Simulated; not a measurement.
# As2O2Mn2, PBE: a self-consistent calculation at fixed positions

Program: an electronic-structure code (development build), plane waves with its own PAW datasets. The cell is a known structure type with other elements put in, then strained and with its atoms displaced. It was generated, and needn't be a real material.

## Input

Lengths are in Å, energies in eV and positions fractional. Keys for the starting density, mixing and convergence are left out.

```yaml
crystal:
  lattice:
    - [3.754832, -0.112769, -0.036242]
    - [-0.112769, 3.730504, -0.068184]
    - [-0.064816, -0.121942, 6.6567]
  atoms:
    - { symbol: As, position: [0.025662, 0.505415, 0.165913] }
    - { symbol: As, position: [0.50825, 0.99006, 0.815758] }
    - { symbol: O, position: [0.024179, 0.47871, 0.634368] }
    - { symbol: O, position: [0.494086, 0.005542, 0.357907] }
    - { symbol: Mn, position: [0.991496, 0.006523, 0.009911] }
    - { symbol: Mn, position: [0.495394, 0.495276, 0.997383] }
kpoints:
  mp_grid: { grid: [5, 5, 3], shift: [0.5, 0.0, 0.5] }
magnetization:
  spin_polarized: false
scf:
  occupations: { method: fermi_dirac }
  lower_state_search: "off"
hamiltonian:
  pseudopotentials: { kind: paw }
  xc: pbe
basis:
  ecutwfc: 420
```

## Result

- Free energy: -18633.5037 eV per cell, -3105.5840 eV per atom (its zero depends on the PAW datasets)
- Energy extrapolated to zero smearing: -18633.3003 eV per cell
- Valence electrons: 72
- k-points at the start of the run: 38
- Spin: not polarised

Electrons near each atom are the smooth valence density's integral over a sphere (radii in Å: As 1.40, O 0.95, Mn 1.40). The spheres may overlap, only waves up to 11 Å⁻¹ are summed, and the values aren't ionic charges.

| Atom | Electrons |
|---|---|
| As 1 | 14.78 |
| As 2 | 14.42 |
| O 3 | 5.20 |
| O 4 | 5.20 |
| Mn 5 | 15.45 |
| Mn 6 | 15.44 |

Long-wave Fourier components of the smooth valence density, as its integral over the cell times exp(-iG·r), in electrons:

| h k l | d, Å | Re | Im |
|---|---|---|---|
| 0 0 1 | 6.652 | 32.4 | -0.10 |
| 1 0 0 | 3.749 | -0.18 | -1.86 |
| 0 1 0 | 3.724 | 0.01 | -0.59 |
| 0 0 2 | 3.326 | 8.39 | -2.52 |
| 0 1 -1 | 3.302 | -0.99 | -10.7 |
| 1 0 -1 | 3.296 | 2.41 | 12.7 |
| 1 0 1 | 3.237 | -0.68 | -12.1 |
| 0 1 1 | 3.199 | -0.95 | 10.8 |
| 1 -1 0 | 2.726 | -6.89 | 4.04 |
| 1 1 0 | 2.565 | -6.65 | 2.38 |
| 1 -1 1 | 2.533 | 14.2 | 0.66 |
| 0 1 -2 | 2.528 | -1.52 | -21.5 |
| 1 0 -2 | 2.514 | 3.98 | 23.8 |
| 1 -1 -1 | 2.512 | 15.9 | 2.01 |

This state isn't known to be the ground state.
